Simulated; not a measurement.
# La2Se4Zr2O2, r2SCAN: a self-consistent calculation at fixed positions

Program: an electronic-structure code (development build), plane waves with its own PAW datasets. The cell is a known structure type with other elements put in, at an estimated volume. It was generated, and needn't be a real material.

## Input

Lengths are in Å, energies in eV and positions fractional. Keys for the starting density, mixing and convergence are left out.

```yaml
crystal:
  lattice:
    - [0.0, 3.888216, 0.0]
    - [5.859741, -1.944108, 0.0]
    - [0.028248, 0.0, -8.441712]
  atoms:
    - { symbol: La, position: [0.23032, 0.46064, 0.80207] }
    - { symbol: La, position: [0.76968, 0.53936, 0.19793] }
    - { symbol: Se, position: [0.95307, 0.90614, 0.80056] }
    - { symbol: Se, position: [0.04693, 0.09386, 0.19944] }
    - { symbol: Se, position: [0.64068, 0.28136, 0.53517] }
    - { symbol: Se, position: [0.35932, 0.71864, 0.46483] }
    - { symbol: Zr, position: [0.5, 0.0, 0.0] }
    - { symbol: Zr, position: [0.0, 0.0, 0.5] }
    - { symbol: O, position: [0.6629, 0.3258, 0.9418] }
    - { symbol: O, position: [0.3371, 0.6742, 0.0582] }
kpoints:
  mp_grid: { grid: [5, 3, 2], shift: [0.5, 0.5, 0.5] }
magnetization:
  spin_polarized: false
scf:
  occupations: { method: fermi_dirac }
  lower_state_search: "off"
hamiltonian:
  pseudopotentials: { kind: paw }
  xc: r2scan
basis:
  ecutwfc: 500
```

## Result

- Free energy: -43987.4366 eV per cell, -4398.7437 eV per atom (its zero depends on the PAW datasets)
- Energy extrapolated to zero smearing: -43987.3787 eV per cell
- Valence electrons: 122
- k-points at the start of the run: 15
- Spin: not polarised

Electrons near each atom are the smooth valence density's integral over a sphere (radii in Å: La 1.40, Se 1.40, Zr 1.40, O 0.95). The spheres may overlap, only waves up to 11 Å⁻¹ are summed, and the values aren't ionic charges.

| Atom | Electrons |
|---|---|
| La 1 | 8.21 |
| La 2 | 8.21 |
| Se 3 | 15.40 |
| Se 4 | 15.40 |
| Se 5 | 15.35 |
| Se 6 | 15.35 |
| Zr 7 | 10.57 |
| Zr 8 | 10.31 |
| O 9 | 5.82 |
| O 10 | 5.82 |

Long-wave Fourier components of the smooth valence density, as its integral over the cell times exp(-iG·r), in electrons:

| h k l | d, Å | Re | Im |
|---|---|---|---|
| 0 0 1 | 8.442 | -3.30 | 0.00 |
| 0 1 0 | 5.860 | 16.7 | 0.00 |
| 0 1 1 | 4.821 | 1.46 | 0.00 |
| 0 1 -1 | 4.806 | 5.05 | 0.00 |
| 0 0 2 | 4.221 | 16.7 | 0.00 |
| 1 0 0 | 3.690 | 4.01 | 0.00 |
| 1 -1 0 | 3.690 | 4.01 | 0.00 |
| 0 1 2 | 3.430 | -13.0 | 0.00 |
| 0 1 -2 | 3.419 | 8.33 | 0.00 |
| 1 0 1 | 3.383 | -0.57 | 0.00 |
| 1 -1 -1 | 3.383 | -0.57 | 0.00 |
| 1 0 -1 | 3.380 | 8.26 | 0.00 |
| 1 -1 1 | 3.380 | 8.27 | 0.00 |
| 0 2 0 | 2.930 | 1.37 | 0.00 |

This state isn't known to be the ground state.
